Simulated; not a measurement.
# Bi4Zn4C, a composed functional: a self-consistent calculation at fixed positions

Program: an electronic-structure code (development build), plane waves with its own PAW datasets. The cell is a crystal's, with a point defect. It was generated, and needn't be a real material.

## Input

Lengths are in Å, energies in eV and positions fractional. Keys for the starting density, mixing and convergence are left out.

```yaml
crystal:
  lattice:
    - [6.451367, 3.793219, 0.049578]
    - [-2.509777, 4.415583, 0.159248]
    - [-0.088399, 0.245403, 7.687086]
  atoms:
    - { symbol: Bi, position: [0.172793, 0.5107, 0.380858] }
    - { symbol: Bi, position: [0.678799, 0.99838, 0.386825] }
    - { symbol: Bi, position: [0.327376, 0.980011, 0.878788] }
    - { symbol: Bi, position: [0.836632, 0.489003, 0.891835] }
    - { symbol: Zn, position: [0.172475, 0.488851, 0.985982] }
    - { symbol: Zn, position: [0.653928, 0.03431, 0.990995] }
    - { symbol: Zn, position: [0.322296, 0.997693, 0.500061] }
    - { symbol: Zn, position: [0.826905, 0.501537, 0.492608] }
    - { symbol: C, position: [0.557134, 0.5413, 0.148799] }
kpoints:
  mp_grid: { grid: [3, 4, 3], shift: [0.0, 0.0, 0.0] }
magnetization:
  spin_polarized: false
scf:
  occupations: { method: fermi_dirac }
  lower_state_search: "off"
hamiltonian:
  pseudopotentials: { kind: paw }
  xc:
    exchange: { pbe: { weight: 1.0, kappa: 1.278, mu: 0.1704 } }
    correlation: { pbe: { weight: 1.0, beta: 0.0396 } }
basis:
  ecutwfc: 420
```

## Result

- Free energy: -62834.3224 eV per cell, -6981.5914 eV per atom (its zero depends on the PAW datasets)
- Energy extrapolated to zero smearing: -62834.2122 eV per cell
- Valence electrons: 112
- k-points at the start of the run: 19
- Spin: not polarised

Electrons near each atom are the smooth valence density's integral over a sphere (radii in Å: Bi 1.40, Zn 1.40, C 1.06). The spheres may overlap, only waves up to 11 Å⁻¹ are summed, and the values aren't ionic charges.

| Atom | Electrons |
|---|---|
| Bi 1 | 12.78 |
| Bi 2 | 12.76 |
| Bi 3 | 12.83 |
| Bi 4 | 12.81 |
| Zn 5 | 11.05 |
| Zn 6 | 11.06 |
| Zn 7 | 11.01 |
| Zn 8 | 11.02 |
| C 9 | 2.98 |

Long-wave Fourier components of the smooth valence density, as its integral over the cell times exp(-iG·r), in electrons:

| h k l | d, Å | Re | Im |
|---|---|---|---|
| 0 0 1 | 7.675 | 2.29 | -2.07 |
| 1 0 0 | 7.483 | -3.14 | 0.27 |
| 1 0 1 | 5.390 | -0.18 | 2.13 |
| 1 0 -1 | 5.326 | -4.97 | -1.84 |
| 0 1 0 | 5.070 | -3.40 | -0.29 |
| 0 1 1 | 4.362 | -1.92 | 0.62 |
| 1 1 0 | 4.225 | -32.7 | -2.01 |
| 1 -1 0 | 4.170 | -38.9 | -0.84 |
| 0 1 -1 | 4.110 | -3.60 | -6.09 |
| 0 0 2 | 3.837 | 41.4 | 39.9 |
| 1 1 1 | 3.800 | 22.2 | 4.00 |
| 2 0 0 | 3.741 | -38.9 | -2.14 |
| 1 -1 -1 | 3.738 | -22.0 | 10.8 |
| 1 1 -1 | 3.610 | -18.4 | 8.15 |

This state isn't known to be the ground state.
